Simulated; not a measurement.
# ZnF6BiIr2, a composed functional: a self-consistent calculation at fixed positions

Program: an electronic-structure code (development build), plane waves with its own PAW datasets. The cell is a slab in vacuum. It was generated, and needn't be a real material.

## Input

Lengths are in Å, energies in eV and positions fractional. Keys for the starting density, mixing and convergence are left out.

```yaml
crystal:
  lattice:
    - [5.68978, 0.0, 0.0]
    - [2.827567, 4.921219, 0.0]
    - [0.0, 0.0, 16.524385]
  atoms:
    - { symbol: Zn, position: [0.541077, 0.570562, 0.021753] }
    - { symbol: F, position: [0.086279, 0.534574, 0.243167] }
    - { symbol: F, position: [0.843293, 0.38984, 0.102822] }
    - { symbol: F, position: [0.389248, 0.895903, 0.120825] }
    - { symbol: F, position: [0.54381, 0.055009, 0.221252] }
    - { symbol: F, position: [0.079479, 0.032232, 0.234373] }
    - { symbol: F, position: [0.318449, 0.358206, 0.102814] }
    - { symbol: Bi, position: [0.244049, 0.192315, 0.176844] }
    - { symbol: Ir, position: [0.505496, 0.600845, 0.268271] }
    - { symbol: Ir, position: [0.889031, 0.889339, 0.099968] }
kpoints:
  mp_grid: { grid: [4, 4, 1], shift: [0.5, 0.5, 0.0] }
magnetization:
  spin_polarized: false
scf:
  occupations: { method: gaussian, width: 0.0148 }
  lower_state_search: "off"
hamiltonian:
  pseudopotentials: { kind: paw }
  xc:
    exchange: { pbe: { weight: 1.0, kappa: 0.893, mu: 0.1446 } }
    correlation: pbe
basis:
  ecutwfc: 420
```

## Result

- Free energy: -43971.0882 eV per cell, -4397.1088 eV per atom (its zero depends on the PAW datasets)
- Energy extrapolated to zero smearing: -43971.0840 eV per cell
- Valence electrons: 103
- k-points at the start of the run: 8
- Spin: not polarised

Electrons near each atom are the smooth valence density's integral over a sphere (radii in Å: Zn 1.40, F 0.96, Bi 1.40, Ir 1.40). The spheres may overlap, only waves up to 11 Å⁻¹ are summed, and the values aren't ionic charges.

| Atom | Electrons |
|---|---|
| Zn 1 | 10.87 |
| F 2 | 6.67 |
| F 3 | 6.64 |
| F 4 | 6.93 |
| F 5 | 7.01 |
| F 6 | 6.76 |
| F 7 | 6.91 |
| Bi 8 | 15.60 |
| Ir 9 | 15.39 |
| Ir 10 | 15.39 |

Long-wave Fourier components of the smooth valence density, as its integral over the cell times exp(-iG·r), in electrons:

| h k l | d, Å | Re | Im |
|---|---|---|---|
| 0 0 1 | 16.524 | 48.1 | -74.8 |
| 0 0 2 | 8.262 | -23.3 | -49.1 |
| 0 0 3 | 5.508 | -16.4 | -0.95 |
| 1 0 0 | 4.933 | -11.6 | -8.44 |
| 0 1 0 | 4.921 | -3.60 | 3.71 |
| 1 1 0 | 4.918 | 2.22 | -8.69 |
| 1 0 1 | 4.727 | -14.1 | 7.32 |
| 1 0 -1 | 4.727 | 8.88 | -4.89 |
| 0 1 1 | 4.716 | 0.05 | -0.41 |
| 0 1 -1 | 4.716 | 0.61 | 2.47 |
| 1 1 1 | 4.714 | -5.35 | 1.99 |
| 1 1 -1 | 4.714 | 6.43 | -4.24 |
| 1 0 2 | 4.236 | -3.14 | 9.34 |
| 1 0 -2 | 4.236 | 5.56 | 20.4 |

This state isn't known to be the ground state.
